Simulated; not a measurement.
# Ge2Ru2Tb, PBE: a self-consistent calculation at fixed positions

Program: an electronic-structure code (development build), plane waves with its own PAW datasets. The cell is strained, with displaced atoms. It was generated, and needn't be a real material.

## Input

Lengths are in Å, energies in eV and positions fractional. Keys for the starting density, mixing and convergence are left out.

```yaml
crystal:
  lattice:
    - [0.025316, 4.397598, -0.015412]
    - [4.358816, 0.025316, -0.029559]
    - [2.226537, 2.229429, -5.076776]
  atoms:
    - { symbol: Ge, position: [0.40712, 0.399427, 0.219813] }
    - { symbol: Ge, position: [0.657026, 0.659087, 0.743314] }
    - { symbol: Ru, position: [0.768589, 0.259074, 0.505035] }
    - { symbol: Ru, position: [0.249269, 0.757191, 0.495157] }
    - { symbol: Tb, position: [0.978848, 0.00015, 0.029944] }
kpoints:
  mp_grid: { grid: [5, 5, 4], shift: [0.0, 0.5, 0.0] }
magnetization:
  spin_polarized: false
scf:
  occupations: { method: fermi_dirac }
  lower_state_search: "off"
hamiltonian:
  pseudopotentials: { kind: paw }
  xc: pbe
basis:
  ecutwfc: 420
```

## Result

- Free energy: -30288.3155 eV per cell, -6057.6631 eV per atom (its zero depends on the PAW datasets)
- Energy extrapolated to zero smearing: -30287.8475 eV per cell
- Valence electrons: 79
- k-points at the start of the run: 51
- Spin: not polarised

Electrons near each atom are the smooth valence density's integral over a sphere (radii in Å: Ge 1.40, Ru 1.40, Tb 1.40). The spheres may overlap, only waves up to 11 Å⁻¹ are summed, and the values aren't ionic charges.

| Atom | Electrons |
|---|---|
| Ge 1 | 13.19 |
| Ge 2 | 13.36 |
| Ru 3 | 15.10 |
| Ru 4 | 15.11 |
| Tb 5 | 16.77 |

Long-wave Fourier components of the smooth valence density, as its integral over the cell times exp(-iG·r), in electrons:

| h k l | d, Å | Re | Im |
|---|---|---|---|
| 0 0 1 | 5.054 | -9.63 | -2.68 |
| 1 0 1 | 4.043 | -5.04 | 0.81 |
| 1 0 0 | 4.022 | -0.11 | 4.93 |
| 0 1 1 | 4.022 | -2.63 | -1.50 |
| 0 1 0 | 3.983 | -1.15 | 2.77 |
| 1 1 1 | 3.113 | 11.1 | -3.78 |
| 1 -1 0 | 3.078 | 11.6 | 1.34 |
| 1 0 2 | 2.683 | 23.2 | -2.35 |
| 0 1 2 | 2.683 | 19.0 | -3.36 |
| 1 1 2 | 2.668 | 30.3 | -4.84 |
| 1 0 -1 | 2.666 | 20.6 | -0.30 |
| 0 1 -1 | 2.648 | 21.4 | -1.59 |
| 1 -1 -1 | 2.634 | 28.6 | 2.96 |
| 1 1 0 | 2.634 | 26.6 | -0.22 |

This state isn't known to be the ground state.
